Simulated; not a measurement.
# BaTiO3, r2SCAN: a self-consistent calculation at fixed positions

Program: an electronic-structure code (development build), plane waves with its own PAW datasets. The cell matches entry 2100858 of the Crystallography Open Database, at 0.976 times its volume per atom.

## Input

Lengths are in Å, energies in eV and positions fractional. Keys for the starting density, mixing and convergence are left out.

```yaml
crystal:
  lattice:
    - [3.96796419, 0.0, 0.0]
    - [0.0, 3.96796419, 0.0]
    - [0.0, 0.0, 3.98601933]
  atoms:
    - { symbol: Ba, position: [0.0, 0.0, 0.0] }
    - { symbol: Ti, position: [0.5, 0.5, 0.482] }
    - { symbol: O, position: [0.5, 0.5, 0.016] }
    - { symbol: O, position: [0.5, 0.0, 0.515] }
    - { symbol: O, position: [0.0, 0.5, 0.515] }
kpoints:
  mp_grid: { grid: [5, 5, 5], shift: [0.5, 0.5, 0.0] }
magnetization:
  spin_polarized: false
scf:
  occupations: { method: fermi_dirac }
  lower_state_search: "off"
hamiltonian:
  pseudopotentials: { kind: paw }
  xc: r2scan
basis:
  ecutwfc: 500
```

## Result

- Free energy: -10183.7905 eV per cell, -2036.7581 eV per atom (its zero depends on the PAW datasets)
- Energy extrapolated to zero smearing: -10183.7905 eV per cell
- Valence electrons: 40
- k-points at the start of the run: 18
- Spin: not polarised

Electrons near each atom are the smooth valence density's integral over a sphere (radii in Å: Ba 1.40, Ti 1.40, O 0.95). The spheres may overlap, only waves up to 11 Å⁻¹ are summed, and the values aren't ionic charges.

| Atom | Electrons |
|---|---|
| Ba 1 | 7.45 |
| Ti 2 | 11.83 |
| O 3 | 5.77 |
| O 4 | 5.76 |
| O 5 | 5.76 |

Long-wave Fourier components of the smooth valence density, as its integral over the cell times exp(-iG·r), in electrons:

| h k l | d, Å | Re | Im |
|---|---|---|---|
| 0 0 1 | 3.986 | -8.46 | -0.53 |
| 0 1 0 | 3.968 | -8.51 | 0.00 |
| 1 0 0 | 3.968 | -8.51 | 0.00 |
| 0 1 1 | 2.812 | 5.41 | 1.23 |
| 0 1 -1 | 2.812 | 5.41 | -1.23 |
| 1 0 1 | 2.812 | 5.41 | 1.23 |
| 1 0 -1 | 2.812 | 5.41 | -1.23 |
| 1 1 0 | 2.806 | 5.40 | 0.00 |
| 1 -1 0 | 2.806 | 5.40 | 0.00 |
| 1 1 1 | 2.294 | 7.02 | -1.71 |
| 1 1 -1 | 2.294 | 7.02 | 1.71 |
| 1 -1 1 | 2.294 | 7.02 | -1.71 |
| 1 -1 -1 | 2.294 | 7.02 | 1.71 |
| 0 0 2 | 1.993 | 14.5 | -0.72 |

This state isn't known to be the ground state.
